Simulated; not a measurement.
# LaPd2Si2, PBE: a self-consistent calculation at fixed positions

Program: an electronic-structure code (development build), plane waves with its own PAW datasets. The cell is a known structure type with other elements put in, at an estimated volume. It was generated, and needn't be a real material.

## Input

Lengths are in Å, energies in eV and positions fractional. Keys for the starting density, mixing and convergence are left out.

```yaml
crystal:
  lattice:
    - [0.0, 4.085147, 0.0]
    - [4.085147, 0.0, 0.0]
    - [2.042574, 2.042574, -5.359469]
  atoms:
    - { symbol: La, position: [0.0, 0.0, 0.0] }
    - { symbol: Pd, position: [0.75, 0.25, 0.5] }
    - { symbol: Pd, position: [0.25, 0.75, 0.5] }
    - { symbol: Si, position: [0.3799, 0.3799, 0.2402] }
    - { symbol: Si, position: [0.6201, 0.6201, 0.7598] }
kpoints:
  mp_grid: { grid: [5, 5, 4], shift: [0.5, 0.5, 0.5] }
magnetization:
  spin_polarized: false
scf:
  occupations: { method: fermi_dirac }
  lower_state_search: "off"
hamiltonian:
  pseudopotentials: { kind: paw }
  xc: pbe
basis:
  ecutwfc: 420
```

## Result

- Free energy: -21471.8516 eV per cell, -4294.3703 eV per atom (its zero depends on the PAW datasets)
- Energy extrapolated to zero smearing: -21471.7941 eV per cell
- Valence electrons: 55
- k-points at the start of the run: 30
- Spin: not polarised

Electrons near each atom are the smooth valence density's integral over a sphere (radii in Å: La 1.40, Pd 1.40, Si 1.40). The spheres may overlap, only waves up to 11 Å⁻¹ are summed, and the values aren't ionic charges.

| Atom | Electrons |
|---|---|
| La 1 | 8.26 |
| Pd 2 | 17.53 |
| Pd 3 | 17.53 |
| Si 4 | 3.61 |
| Si 5 | 3.61 |

Long-wave Fourier components of the smooth valence density, as its integral over the cell times exp(-iG·r), in electrons:

| h k l | d, Å | Re | Im |
|---|---|---|---|
| 0 0 1 | 5.359 | -23.0 | 0.00 |
| 0 1 0 | 3.817 | 2.99 | 0.00 |
| 1 0 0 | 3.817 | 2.99 | 0.00 |
| 0 1 1 | 3.817 | 2.99 | 0.00 |
| 1 0 1 | 3.817 | 2.99 | 0.00 |
| 1 1 1 | 2.889 | -17.0 | 0.00 |
| 1 -1 0 | 2.889 | -17.0 | 0.00 |
| 0 1 2 | 2.689 | 4.16 | 0.00 |
| 0 1 -1 | 2.689 | 4.16 | 0.00 |
| 1 0 2 | 2.689 | 4.16 | 0.00 |
| 1 0 -1 | 2.689 | 4.16 | 0.00 |
| 0 0 2 | 2.680 | 22.8 | 0.00 |
| 1 1 0 | 2.543 | 22.9 | 0.00 |
| 1 1 2 | 2.543 | 22.9 | 0.00 |

This state isn't known to be the ground state.
